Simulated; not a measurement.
# Au3Cd, a composed functional: a self-consistent calculation at fixed positions

Program: an electronic-structure code (development build), plane waves with its own PAW datasets. The cell is a known structure type with other elements put in, at an estimated volume. It was generated, and needn't be a real material.

## Input

Lengths are in Å, energies in eV and positions fractional. Keys for the starting density, mixing and convergence are left out.

```yaml
crystal:
  lattice:
    - [4.250098, 0.0, 0.0]
    - [0.0, 4.250098, 0.0]
    - [0.0, 0.0, 4.250098]
  atoms:
    - { symbol: Au, position: [0.0, 0.5, 0.5] }
    - { symbol: Au, position: [0.5, 0.0, 0.5] }
    - { symbol: Au, position: [0.5, 0.5, 0.0] }
    - { symbol: Cd, position: [0.0, 0.0, 0.0] }
kpoints:
  mp_grid: { grid: [4, 4, 4], shift: [0.5, 0.5, 0.5] }
magnetization:
  spin_polarized: false
scf:
  occupations: { method: methfessel_paxton, width: 0.0312 }
  lower_state_search: "off"
hamiltonian:
  pseudopotentials: { kind: paw }
  xc: { exchange: r2scan, correlation: pbesol }
basis:
  ecutwfc: 500
```

## Result

- Free energy: -47810.0494 eV per cell, -11952.5123 eV per atom (its zero depends on the PAW datasets)
- Energy extrapolated to zero smearing: -47810.0494 eV per cell
- Valence electrons: 77
- k-points at the start of the run: 4
- Spin: not polarised

Electrons near each atom are the smooth valence density's integral over a sphere (radii in Å: Au 1.40, Cd 1.40). The spheres may overlap, only waves up to 11 Å⁻¹ are summed, and the values aren't ionic charges.

| Atom | Electrons |
|---|---|
| Au 1 | 17.79 |
| Au 2 | 17.79 |
| Au 3 | 17.79 |
| Cd 4 | 18.68 |

Long-wave Fourier components of the smooth valence density, as its integral over the cell times exp(-iG·r), in electrons:

| h k l | d, Å | Re | Im |
|---|---|---|---|
| 0 0 1 | 4.250 | 1.30 | 0.00 |
| 0 1 0 | 4.250 | 1.30 | 0.00 |
| 1 0 0 | 4.250 | 1.30 | 0.00 |
| 0 1 1 | 3.005 | 1.69 | 0.00 |
| 0 1 -1 | 3.005 | 1.69 | 0.00 |
| 1 0 1 | 3.005 | 1.69 | 0.00 |
| 1 0 -1 | 3.005 | 1.69 | 0.00 |
| 1 1 0 | 3.005 | 1.69 | 0.00 |
| 1 -1 0 | 3.005 | 1.69 | 0.00 |
| 1 1 1 | 2.454 | 40.0 | 0.00 |
| 1 1 -1 | 2.454 | 40.0 | 0.00 |
| 1 -1 1 | 2.454 | 40.0 | 0.00 |
| 1 -1 -1 | 2.454 | 40.0 | 0.00 |
| 0 0 2 | 2.125 | 33.4 | 0.00 |

This state isn't known to be the ground state.
